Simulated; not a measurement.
# Co4Rh4As4, a composed functional: a self-consistent calculation at fixed positions

Program: an electronic-structure code (development build), plane waves with its own PAW datasets. The cell matches entry 1008977 of the Crystallography Open Database, at 1.039 times its volume per atom.

## Input

Lengths are in Å, energies in eV and positions fractional. Keys for the starting density, mixing and convergence are left out.

```yaml
crystal:
  lattice:
    - [5.993094, 0.0, 0.0]
    - [0.0, 3.793533, 0.0]
    - [0.0, 0.0, 7.118192]
  atoms:
    - { symbol: Co, position: [0.86, 0.25, 0.06] }
    - { symbol: Co, position: [0.64, 0.75, 0.56] }
    - { symbol: Co, position: [0.36, 0.25, 0.44] }
    - { symbol: Co, position: [0.14, 0.75, 0.94] }
    - { symbol: Rh, position: [0.97, 0.25, 0.677] }
    - { symbol: Rh, position: [0.53, 0.75, 0.177] }
    - { symbol: Rh, position: [0.47, 0.25, 0.823] }
    - { symbol: Rh, position: [0.03, 0.75, 0.323] }
    - { symbol: As, position: [0.247, 0.25, 0.121] }
    - { symbol: As, position: [0.253, 0.75, 0.621] }
    - { symbol: As, position: [0.747, 0.25, 0.379] }
    - { symbol: As, position: [0.753, 0.75, 0.879] }
kpoints:
  mp_grid: { grid: [3, 5, 3], shift: [0.5, 0.5, 0.5] }
magnetization:
  spin_polarized: false
scf:
  occupations: { method: fermi_dirac, width: 0.0449 }
  lower_state_search: "off"
hamiltonian:
  pseudopotentials: { kind: paw }
  xc: { exchange: rpw86, correlation: pbe }
basis:
  ecutwfc: 420
```

## Result

- Free energy: -65952.4661 eV per cell, -5496.0388 eV per atom (its zero depends on the PAW datasets)
- Energy extrapolated to zero smearing: -65952.4286 eV per cell
- Valence electrons: 196
- k-points at the start of the run: 12
- Spin: not polarised

Electrons near each atom are the smooth valence density's integral over a sphere (radii in Å: Co 1.39, Rh 1.40, As 1.40). The spheres may overlap, only waves up to 11 Å⁻¹ are summed, and the values aren't ionic charges.

| Atom | Electrons |
|---|---|
| Co 1 | 17.04 |
| Co 2 | 17.04 |
| Co 3 | 17.04 |
| Co 4 | 17.04 |
| Rh 5 | 16.29 |
| Rh 6 | 16.29 |
| Rh 7 | 16.29 |
| Rh 8 | 16.29 |
| As 9 | 14.54 |
| As 10 | 14.54 |
| As 11 | 14.54 |
| As 12 | 14.54 |

Long-wave Fourier components of the smooth valence density, as its integral over the cell times exp(-iG·r), in electrons:

| h k l | d, Å | Re | Im |
|---|---|---|---|
| 1 0 1 | 4.585 | 11.8 | 0.00 |
| 1 0 -1 | 4.585 | 11.8 | 0.00 |
| 0 0 2 | 3.559 | 12.6 | 0.00 |
| 0 1 1 | 3.348 | -7.31 | 0.00 |
| 0 1 -1 | 3.348 | 7.31 | 0.00 |
| 1 0 2 | 3.060 | -7.08 | 0.00 |
| 1 0 -2 | 3.060 | 7.08 | 0.00 |
| 2 0 0 | 2.997 | -9.51 | 0.00 |
| 1 1 1 | 2.923 | 3.69 | 0.00 |
| 1 1 -1 | 2.923 | 3.69 | 0.00 |
| 1 -1 1 | 2.923 | -3.69 | 0.00 |
| 1 -1 -1 | 2.923 | -3.69 | 0.00 |
| 2 0 1 | 2.762 | 3.35 | 0.00 |
| 2 0 -1 | 2.762 | -3.35 | 0.00 |

This state isn't known to be the ground state.
